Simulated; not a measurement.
# In2Ge2O7S, a composed functional: a self-consistent calculation at fixed positions

Program: an electronic-structure code (development build), plane waves with its own PAW datasets. The cell is a crystal's, with a point defect. It was generated, and needn't be a real material.

## Input

Lengths are in Å, energies in eV and positions fractional. Keys for the starting density, mixing and convergence are left out.

```yaml
crystal:
  lattice:
    - [3.373722, 4.554569, 0.014296]
    - [3.583866, -4.713788, -0.074224]
    - [1.157476, -0.073944, -4.976074]
  atoms:
    - { symbol: In, position: [0.276921, 0.65634, 0.041769] }
    - { symbol: In, position: [0.697992, 0.316196, 0.996618] }
    - { symbol: Ge, position: [0.200011, 0.166008, 0.632479] }
    - { symbol: Ge, position: [0.714233, 0.746837, 0.419475] }
    - { symbol: O, position: [0.005813, 0.019248, 0.509486] }
    - { symbol: O, position: [0.444145, 0.437216, 0.292167] }
    - { symbol: O, position: [0.613055, 0.580199, 0.708808] }
    - { symbol: O, position: [0.403163, 0.046453, 0.825059] }
    - { symbol: O, position: [0.925952, 0.605591, 0.224806] }
    - { symbol: O, position: [0.575577, 0.952418, 0.236586] }
    - { symbol: O, position: [0.089635, 0.425984, 0.775738] }
    - { symbol: S, position: [0.893044, 0.319919, 0.44492] }
kpoints:
  mp_grid: { grid: [4, 3, 4], shift: [0.0, 0.5, 0.0] }
magnetization:
  spin_polarized: false
scf:
  occupations: { method: gaussian, width: 0.2321 }
  lower_state_search: "off"
hamiltonian:
  pseudopotentials: { kind: paw }
  xc: { exchange: rpbe, correlation: vwn5 }
total_charge: -1
basis:
  ecutwfc: 420
```

## Result

- Free energy: -24940.8683 eV per cell, -2078.4057 eV per atom (its zero depends on the PAW datasets)
- Energy extrapolated to zero smearing: -24940.8376 eV per cell
- Valence electrons: 103
- k-points at the start of the run: 26
- Spin: not polarised

Electrons near each atom are the smooth valence density's integral over a sphere (radii in Å: In 1.40, Ge 1.40, O 0.95, S 1.32). The spheres may overlap, only waves up to 11 Å⁻¹ are summed, and the values aren't ionic charges.

| Atom | Electrons |
|---|---|
| In 1 | 11.61 |
| In 2 | 11.51 |
| Ge 3 | 15.13 |
| Ge 4 | 14.65 |
| O 5 | 6.13 |
| O 6 | 5.70 |
| O 7 | 5.97 |
| O 8 | 5.72 |
| O 9 | 5.86 |
| O 10 | 5.73 |
| O 11 | 5.71 |
| S 12 | 5.83 |

Long-wave Fourier components of the smooth valence density, as its integral over the cell times exp(-iG·r), in electrons:

| h k l | d, Å | Re | Im |
|---|---|---|---|
| 0 1 0 | 5.566 | -9.65 | -2.82 |
| 1 0 0 | 5.358 | -4.39 | 3.13 |
| 0 0 1 | 4.965 | -5.87 | -1.22 |
| 1 -1 0 | 4.630 | 7.78 | 0.45 |
| 0 1 1 | 4.150 | 5.05 | 4.59 |
| 1 0 1 | 4.008 | 4.99 | -1.26 |
| 1 -1 -1 | 3.418 | -38.3 | -8.80 |
| 1 1 0 | 3.380 | -8.92 | -11.7 |
| 0 1 -1 | 3.378 | -27.0 | -5.85 |
| 1 0 -1 | 3.361 | -24.8 | -9.84 |
| 1 -1 1 | 3.355 | -30.2 | 2.15 |
| 1 1 1 | 3.159 | 31.0 | 9.42 |
| 1 -2 0 | 2.851 | 13.1 | -5.22 |
| 0 2 0 | 2.783 | -2.51 | -9.94 |

This state isn't known to be the ground state.
